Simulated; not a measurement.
# Bi2O9PbNb2, PBE: a self-consistent calculation at fixed positions

Program: an electronic-structure code (development build), plane waves with its own PAW datasets. The cell matches entry 1534180 of the Crystallography Open Database, at 0.988 times its volume per atom.

## Input

Lengths are in Å, energies in eV and positions fractional. Keys for the starting density, mixing and convergence are left out.

```yaml
crystal:
  lattice:
    - [-2.734573, 2.74005, 0.0]
    - [2.734573, 0.0, 12.711881]
    - [2.734573, 2.74005, 0.0]
  atoms:
    - { symbol: Bi, position: [0.202, 0.404, 0.798] }
    - { symbol: Bi, position: [0.798, 0.596, 0.202] }
    - { symbol: O, position: [0.25, 0.5, 0.25] }
    - { symbol: O, position: [0.5, 0.0, 0.5] }
    - { symbol: Pb, position: [0.0, 0.0, 0.0] }
    - { symbol: O, position: [0.088, 0.176, 0.412] }
    - { symbol: O, position: [0.412, 0.824, 0.088] }
    - { symbol: Nb, position: [0.412, 0.824, 0.588] }
    - { symbol: Nb, position: [0.588, 0.176, 0.412] }
    - { symbol: O, position: [0.324, 0.648, 0.676] }
    - { symbol: O, position: [0.676, 0.352, 0.324] }
    - { symbol: O, position: [0.912, 0.824, 0.588] }
    - { symbol: O, position: [0.588, 0.176, 0.912] }
    - { symbol: O, position: [0.75, 0.5, 0.75] }
kpoints:
  mp_grid: { grid: [5, 2, 5], shift: [0.5, 0.5, 0.5] }
magnetization:
  spin_polarized: false
scf:
  occupations: { method: fermi_dirac }
  lower_state_search: "off"
hamiltonian:
  pseudopotentials: { kind: paw }
  xc: pbe
basis:
  ecutwfc: 420
```

## Result

- Free energy: -50913.0624 eV per cell, -3636.6473 eV per atom (its zero depends on the PAW datasets)
- Energy extrapolated to zero smearing: -50913.0526 eV per cell
- Valence electrons: 124
- k-points at the start of the run: 15
- Spin: not polarised

Electrons near each atom are the smooth valence density's integral over a sphere (radii in Å: Bi 1.40, O 0.95, Pb 1.40, Nb 1.40). The spheres may overlap, only waves up to 11 Å⁻¹ are summed, and the values aren't ionic charges.

| Atom | Electrons |
|---|---|
| Bi 1 | 12.63 |
| Bi 2 | 12.63 |
| O 3 | 5.68 |
| O 4 | 5.61 |
| Pb 5 | 11.75 |
| O 6 | 5.78 |
| O 7 | 5.78 |
| Nb 8 | 11.96 |
| Nb 9 | 11.96 |
| O 10 | 5.50 |
| O 11 | 5.50 |
| O 12 | 5.78 |
| O 13 | 5.78 |
| O 14 | 5.68 |

Long-wave Fourier components of the smooth valence density, as its integral over the cell times exp(-iG·r), in electrons:

| h k l | d, Å | Re | Im |
|---|---|---|---|
| 0 1 0 | 12.712 | -1.62 | 0.00 |
| 0 2 0 | 6.356 | 7.89 | 0.00 |
| 0 3 0 | 4.237 | -18.6 | 0.00 |
| 0 0 1 | 3.827 | -8.79 | 0.00 |
| 0 1 1 | 3.827 | -8.79 | 0.00 |
| 1 0 0 | 3.827 | -8.79 | 0.00 |
| 1 -1 0 | 3.827 | -8.79 | 0.00 |
| 0 1 -1 | 3.521 | 0.38 | 0.00 |
| 0 2 1 | 3.521 | 0.38 | 0.00 |
| 1 1 0 | 3.521 | 0.38 | 0.00 |
| 1 -2 0 | 3.521 | 0.38 | 0.00 |
| 0 4 0 | 3.178 | -7.81 | 0.00 |
| 0 2 -1 | 3.080 | 25.1 | 0.00 |
| 0 3 1 | 3.080 | 25.1 | 0.00 |

This state isn't known to be the ground state.
